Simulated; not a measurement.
# BiKO6Li6, r2SCAN: a self-consistent calculation at fixed positions

Program: an electronic-structure code (development build), plane waves with its own PAW datasets. The cell is a slab in vacuum. It was generated, and needn't be a real material.

## Input

Lengths are in Å, energies in eV and positions fractional. Keys for the starting density, mixing and convergence are left out.

```yaml
crystal:
  lattice:
    - [5.497413, 0.0, 0.0]
    - [-1.18776, -5.187755, 0.0]
    - [0.0, 0.0, 21.46646424]
  atoms:
    - { symbol: Bi, position: [0.883523, 0.835254, 0.51267878] }
    - { symbol: K, position: [0.510327, 0.489596, 0.39596647] }
    - { symbol: O, position: [0.072041, 0.681679, 0.57501246] }
    - { symbol: O, position: [0.707083, 0.070316, 0.58623218] }
    - { symbol: O, position: [0.122335, 0.158797, 0.50613837] }
    - { symbol: O, position: [0.661354, 0.050599, 0.45701634] }
    - { symbol: O, position: [0.507892, 0.550767, 0.54657581] }
    - { symbol: O, position: [0.979905, 0.584471, 0.46595785] }
    - { symbol: Li, position: [0.932147, 0.271297, 0.43993183] }
    - { symbol: Li, position: [0.241577, 0.489385, 0.52987748] }
    - { symbol: Li, position: [0.448739, 0.764376, 0.58908449] }
    - { symbol: Li, position: [0.764946, 0.471785, 0.60403353] }
    - { symbol: Li, position: [0.517137, 0.196454, 0.53565346] }
    - { symbol: Li, position: [0.322576, 0.929856, 0.43818492] }
kpoints:
  mp_grid: { grid: [4, 4, 1], shift: [0.0, 0.5, 0.0] }
magnetization:
  spin_polarized: false
scf:
  occupations: { method: fermi_dirac }
  lower_state_search: "off"
hamiltonian:
  pseudopotentials: { kind: paw }
  xc: r2scan
efield:
  axis: 3
  dipole_correction: true
basis:
  ecutwfc: 500
```

## Result

- Free energy: -18597.0318 eV per cell, -1328.3594 eV per atom (its zero depends on the PAW datasets)
- Energy extrapolated to zero smearing: -18596.9811 eV per cell
- Valence electrons: 78
- k-points at the start of the run: 8
- Spin: not polarised

Electrons near each atom are the smooth valence density's integral over a sphere (radii in Å: Bi 1.40, K 1.40, O 0.95, Li 1.40). The spheres may overlap, only waves up to 11 Å⁻¹ are summed, and the values aren't ionic charges.

| Atom | Electrons |
|---|---|
| Bi 1 | 13.58 |
| K 2 | 7.82 |
| O 3 | 5.76 |
| O 4 | 5.60 |
| O 5 | 5.77 |
| O 6 | 5.68 |
| O 7 | 5.83 |
| O 8 | 5.83 |
| Li 9 | 4.65 |
| Li 10 | 6.00 |
| Li 11 | 4.82 |
| Li 12 | 3.25 |
| Li 13 | 4.01 |
| Li 14 | 3.01 |

Long-wave Fourier components of the smooth valence density, as its integral over the cell times exp(-iG·r), in electrons:

| h k l | d, Å | Re | Im |
|---|---|---|---|
| 0 0 1 | 21.466 | -71.7 | 3.21 |
| 0 0 2 | 10.733 | 55.1 | -6.23 |
| 0 0 3 | 7.155 | -33.9 | 8.38 |
| 0 0 4 | 5.367 | 14.2 | -8.85 |
| 1 0 0 | 5.359 | 3.08 | 11.6 |
| 1 0 1 | 5.199 | -6.04 | -7.68 |
| 1 0 -1 | 5.199 | -3.08 | -13.1 |
| 0 1 0 | 5.188 | -1.92 | 8.39 |
| 0 1 1 | 5.043 | -2.63 | -5.68 |
| 0 1 -1 | 5.043 | 3.86 | -10.2 |
| 1 0 2 | 4.794 | 10.3 | 3.53 |
| 1 0 -2 | 4.794 | 6.17 | 10.8 |
| 0 1 2 | 4.671 | 8.38 | 3.76 |
| 0 1 -2 | 4.671 | -3.09 | 9.50 |

This state isn't known to be the ground state.
